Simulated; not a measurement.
# Fe4As4, r2SCAN: a self-consistent calculation at fixed positions

Program: an electronic-structure code (development build), plane waves with its own PAW datasets. The cell is a known structure type with other elements put in, at an estimated volume. It was generated, and needn't be a real material.

## Input

Lengths are in Å, energies in eV and positions fractional. Keys for the starting density, mixing and convergence are left out.

```yaml
crystal:
  lattice:
    - [6.116226, 0.0, 0.0]
    - [0.0, 5.643403, 0.0]
    - [0.0, 0.0, 3.426738]
  atoms:
    - { symbol: Fe, position: [0.19, 0.01, 0.25] }
    - { symbol: Fe, position: [0.81, 0.99, 0.75] }
    - { symbol: Fe, position: [0.69, 0.49, 0.75] }
    - { symbol: Fe, position: [0.31, 0.51, 0.25] }
    - { symbol: As, position: [0.58, 0.2, 0.25] }
    - { symbol: As, position: [0.42, 0.8, 0.75] }
    - { symbol: As, position: [0.08, 0.3, 0.75] }
    - { symbol: As, position: [0.92, 0.7, 0.25] }
kpoints:
  mp_grid: { grid: [3, 3, 5], shift: [0.5, 0.0, 0.0] }
magnetization:
  spin_polarized: false
scf:
  occupations: { method: fermi_dirac }
  lower_state_search: "off"
hamiltonian:
  pseudopotentials: { kind: paw }
  xc: r2scan
basis:
  ecutwfc: 500
```

## Result

- Free energy: -37400.4098 eV per cell, -4675.0512 eV per atom (its zero depends on the PAW datasets)
- Energy extrapolated to zero smearing: -37400.2252 eV per cell
- Valence electrons: 124
- k-points at the start of the run: 12
- Spin: not polarised

Electrons near each atom are the smooth valence density's integral over a sphere (radii in Å: Fe 1.40, As 1.40). The spheres may overlap, only waves up to 11 Å⁻¹ are summed, and the values aren't ionic charges.

| Atom | Electrons |
|---|---|
| Fe 1 | 15.85 |
| Fe 2 | 15.85 |
| Fe 3 | 15.85 |
| Fe 4 | 15.85 |
| As 5 | 14.28 |
| As 6 | 14.28 |
| As 7 | 14.28 |
| As 8 | 14.28 |

Long-wave Fourier components of the smooth valence density, as its integral over the cell times exp(-iG·r), in electrons:

| h k l | d, Å | Re | Im |
|---|---|---|---|
| 1 1 0 | 4.148 | 6.65 | 0.00 |
| 1 -1 0 | 4.148 | 6.65 | 0.00 |
| 2 0 0 | 3.058 | -12.0 | 0.00 |
| 1 0 1 | 2.990 | -23.3 | 0.00 |
| 1 0 -1 | 2.990 | 23.3 | 0.00 |
| 0 2 0 | 2.822 | 12.7 | 0.00 |
| 2 1 0 | 2.689 | -31.6 | 0.00 |
| 2 -1 0 | 2.689 | 31.6 | 0.00 |
| 1 1 1 | 2.642 | 29.6 | 0.00 |
| 1 1 -1 | 2.642 | -29.6 | 0.00 |
| 1 -1 1 | 2.642 | -29.6 | 0.00 |
| 1 -1 -1 | 2.642 | 29.6 | 0.00 |
| 1 2 0 | 2.562 | 5.31 | 0.00 |
| 1 -2 0 | 2.562 | -5.31 | 0.00 |

This state isn't known to be the ground state.
